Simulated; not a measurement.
# Hg2Cr4S8, r2SCAN: a self-consistent calculation at fixed positions

Program: an electronic-structure code (development build), plane waves with its own PAW datasets. The cell is a known structure type with other elements put in, at an estimated volume. It was generated, and needn't be a real material.

## Input

Lengths are in Å, energies in eV and positions fractional. Keys for the starting density, mixing and convergence are left out.

```yaml
crystal:
  lattice:
    - [0.0, 5.202397, 5.202397]
    - [5.202397, 0.0, 5.202397]
    - [5.202397, 5.202397, 0.0]
  atoms:
    - { symbol: Hg, position: [0.125, 0.125, 0.125] }
    - { symbol: Hg, position: [0.875, 0.875, 0.875] }
    - { symbol: Cr, position: [0.5, 0.5, 0.5] }
    - { symbol: Cr, position: [0.0, 0.5, 0.5] }
    - { symbol: Cr, position: [0.5, 0.5, 0.0] }
    - { symbol: Cr, position: [0.5, 0.0, 0.5] }
    - { symbol: S, position: [0.25958, 0.25958, 0.25958] }
    - { symbol: S, position: [0.27874, 0.74042, 0.74042] }
    - { symbol: S, position: [0.25958, 0.25958, 0.72126] }
    - { symbol: S, position: [0.74042, 0.27874, 0.74042] }
    - { symbol: S, position: [0.72126, 0.25958, 0.25958] }
    - { symbol: S, position: [0.74042, 0.74042, 0.74042] }
    - { symbol: S, position: [0.25958, 0.72126, 0.25958] }
    - { symbol: S, position: [0.74042, 0.74042, 0.27874] }
kpoints:
  mp_grid: { grid: [3, 3, 3], shift: [0.0, 0.0, 0.0] }
magnetization:
  spin_polarized: false
scf:
  occupations: { method: fermi_dirac, width: 0.025 }
  lower_state_search: "off"
hamiltonian:
  pseudopotentials: { kind: paw }
  xc: r2scan
basis:
  ecutwfc: 500
```

## Result

- Free energy: -48434.2670 eV per cell, -3459.5905 eV per atom (its zero depends on the PAW datasets)
- Energy extrapolated to zero smearing: -48434.2517 eV per cell
- Valence electrons: 144
- k-points at the start of the run: 4
- Spin: not polarised

Electrons near each atom are the smooth valence density's integral over a sphere (radii in Å: Hg 1.40, Cr 1.40, S 1.32). The spheres may overlap, only waves up to 11 Å⁻¹ are summed, and the values aren't ionic charges.

| Atom | Electrons |
|---|---|
| Hg 1 | 18.78 |
| Hg 2 | 18.78 |
| Cr 3 | 13.08 |
| Cr 4 | 13.08 |
| Cr 5 | 13.08 |
| Cr 6 | 13.08 |
| S 7 | 5.38 |
| S 8 | 5.38 |
| S 9 | 5.38 |
| S 10 | 5.38 |
| S 11 | 5.38 |
| S 12 | 5.38 |
| S 13 | 5.38 |
| S 14 | 5.38 |

Long-wave Fourier components of the smooth valence density, as its integral over the cell times exp(-iG·r), in electrons:

| h k l | d, Å | Re | Im |
|---|---|---|---|
| 0 0 1 | 6.007 | -3.55 | 0.00 |
| 0 1 0 | 6.007 | -3.55 | 0.00 |
| 1 0 0 | 6.007 | -3.55 | 0.00 |
| 1 1 1 | 6.007 | 3.55 | 0.00 |
| 1 2 1 | 3.679 | -29.1 | 0.00 |
| 2 1 1 | 3.679 | -29.1 | 0.00 |
| 0 1 -1 | 3.679 | 29.1 | 0.00 |
| 1 0 -1 | 3.679 | 29.1 | 0.00 |
| 1 1 2 | 3.679 | -29.1 | 0.00 |
| 1 -1 0 | 3.679 | 29.1 | 0.00 |
| 0 1 2 | 3.137 | -36.7 | 0.00 |
| 0 2 1 | 3.137 | -36.7 | 0.00 |
| 1 0 2 | 3.137 | -36.7 | 0.00 |
| 1 1 -1 | 3.137 | 36.7 | 0.00 |

This state isn't known to be the ground state.
